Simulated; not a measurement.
# Fe2, PBE with spin-orbit coupling: a self-consistent calculation at fixed positions

Program: an electronic-structure code (development build), plane waves with its own PAW datasets. The cell is a known structure type with other elements put in, at an estimated volume. It was generated, and needn't be a real material.

## Input

Lengths are in Å, energies in eV and positions fractional. Keys for the starting density, mixing and convergence are left out.

```yaml
crystal:
  lattice:
    - [2.5831808, 0.0, 0.0]
    - [0.0, 2.5831808, 0.0]
    - [0.0, 0.0, 3.65316932]
  atoms:
    - { symbol: Fe, position: [0.0, 0.0, 0.0], spin: 2.9, spin_axis: [0.0, 0.0, 1.0] }
    - { symbol: Fe, position: [0.5, 0.5, 0.5], spin: 2.9, spin_axis: [0.86603, 0.0, -0.5] }
kpoints:
  mp_grid: { grid: [7, 7, 5], shift: [0.0, 0.0, 0.5] }
magnetization:
  noncollinear: true
  spin_orbit: true
scf:
  occupations: { method: fermi_dirac, width: 0.0662 }
hamiltonian:
  pseudopotentials: { kind: paw_fr }
  xc: pbe
basis:
  ecutwfc: 420
```

## Result

The moments were held by a constraint that the input above leaves out: spin_locking {"lock_directions": true}.

- Free energy: -8961.0387 eV per cell, -4480.5194 eV per atom (its zero depends on the PAW datasets)
- Energy extrapolated to zero smearing: -8961.0197 eV per cell
- Valence electrons: 32
- k-points at the start of the run: 72
- Spin: spinor wavefunctions
- Total spin moment of the cell: about (1.8, 0.0, 1.1) μB

Electrons near each atom are the smooth valence density's integral over a sphere (radii in Å: Fe 1.40). The spheres may overlap, only waves up to 11 Å⁻¹ are summed, and the values aren't ionic charges. The spin moments are the program's own, under a smooth weight round each atom that overlaps its neighbours', so an atom can show some of a neighbour's spin and they needn't add up to the total.

| Atom | Electrons | Spin moment (x, y, z), μB |
|---|---|---|
| Fe 1 | 15.83 | 0.02, 0.00, 2.02 |
| Fe 2 | 15.83 | 1.76, 0.00, -0.99 |

Long-wave Fourier components of the smooth valence density, as its integral over the cell times exp(-iG·r), in electrons:

| h k l | d, Å | Re | Im |
|---|---|---|---|
| 0 1 1 | 2.109 | 17.5 | 0.00 |
| 0 1 -1 | 2.109 | 17.5 | 0.00 |
| 1 0 1 | 2.109 | 17.5 | 0.00 |
| 1 0 -1 | 2.109 | 17.5 | 0.00 |
| 1 1 0 | 1.827 | 15.2 | 0.00 |
| 1 -1 0 | 1.827 | 15.2 | 0.00 |
| 0 0 2 | 1.827 | 15.2 | 0.00 |
| 0 2 0 | 1.292 | 9.29 | 0.00 |
| 2 0 0 | 1.292 | 9.29 | 0.00 |
| 1 1 2 | 1.292 | 9.26 | 0.00 |
| 1 1 -2 | 1.292 | 9.26 | 0.00 |
| 1 -1 2 | 1.292 | 9.26 | 0.00 |
| 1 -1 -2 | 1.292 | 9.26 | 0.00 |
| 1 2 1 | 1.101 | 6.44 | 0.00 |
